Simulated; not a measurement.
# Pb2SrAl2, PBEsol: a self-consistent calculation at fixed positions

Program: an electronic-structure code (development build), plane waves with its own PAW datasets. The cell is disordered. It was generated, and needn't be a real material.

## Input

Lengths are in Å, energies in eV and positions fractional. Keys for the starting density, mixing and convergence are left out.

```yaml
crystal:
  lattice:
    - [5.223495, 0.005961, 0.614385]
    - [-0.298856, 4.552949, -0.378221]
    - [-0.587555, -0.701879, 5.307687]
  atoms:
    - { symbol: Pb, position: [0.376997, 0.98408, 0.833021] }
    - { symbol: Pb, position: [0.954853, 0.10401, 0.548657] }
    - { symbol: Sr, position: [0.246554, 0.560725, 0.236681] }
    - { symbol: Al, position: [0.693136, 0.582519, 0.59635] }
    - { symbol: Al, position: [0.832902, 0.897278, 0.041907] }
kpoints:
  mp_grid: { grid: [4, 4, 4], shift: [0.5, 0.0, 0.0] }
magnetization:
  spin_polarized: false
scf:
  occupations: { method: fermi_dirac }
  lower_state_search: "off"
hamiltonian:
  pseudopotentials: { kind: paw }
  xc: pbesol
basis:
  ecutwfc: 420
```

## Result

- Free energy: -28049.8535 eV per cell, -5609.9707 eV per atom (its zero depends on the PAW datasets)
- Energy extrapolated to zero smearing: -28049.8086 eV per cell
- Valence electrons: 44
- k-points at the start of the run: 32
- Spin: not polarised

Electrons near each atom are the smooth valence density's integral over a sphere (radii in Å: Pb 1.40, Sr 1.40, Al 1.40). The spheres may overlap, only waves up to 11 Å⁻¹ are summed, and the values aren't ionic charges.

| Atom | Electrons |
|---|---|
| Pb 1 | 12.25 |
| Pb 2 | 12.30 |
| Sr 3 | 8.16 |
| Al 4 | 2.14 |
| Al 5 | 2.04 |

Long-wave Fourier components of the smooth valence density, as its integral over the cell times exp(-iG·r), in electrons:

| h k l | d, Å | Re | Im |
|---|---|---|---|
| 0 0 1 | 5.273 | -4.20 | 6.23 |
| 1 0 0 | 5.245 | 3.14 | -8.82 |
| 0 1 0 | 4.470 | 12.1 | -1.13 |
| 0 1 -1 | 3.815 | -4.22 | -8.71 |
| 1 0 -1 | 3.735 | -9.49 | -2.52 |
| 1 0 1 | 3.703 | -12.0 | -9.45 |
| 1 -1 0 | 3.533 | -2.32 | 6.35 |
| 1 1 0 | 3.285 | 3.95 | -4.49 |
| 1 -1 1 | 3.172 | -0.49 | -9.65 |
| 0 1 1 | 3.111 | 0.84 | 17.7 |
| 1 1 -1 | 3.005 | -19.4 | 4.73 |
| 1 -1 -1 | 2.744 | -12.3 | -5.11 |
| 0 0 2 | 2.636 | -1.52 | 0.95 |
| 2 0 0 | 2.623 | 1.46 | 9.69 |

This state isn't known to be the ground state.
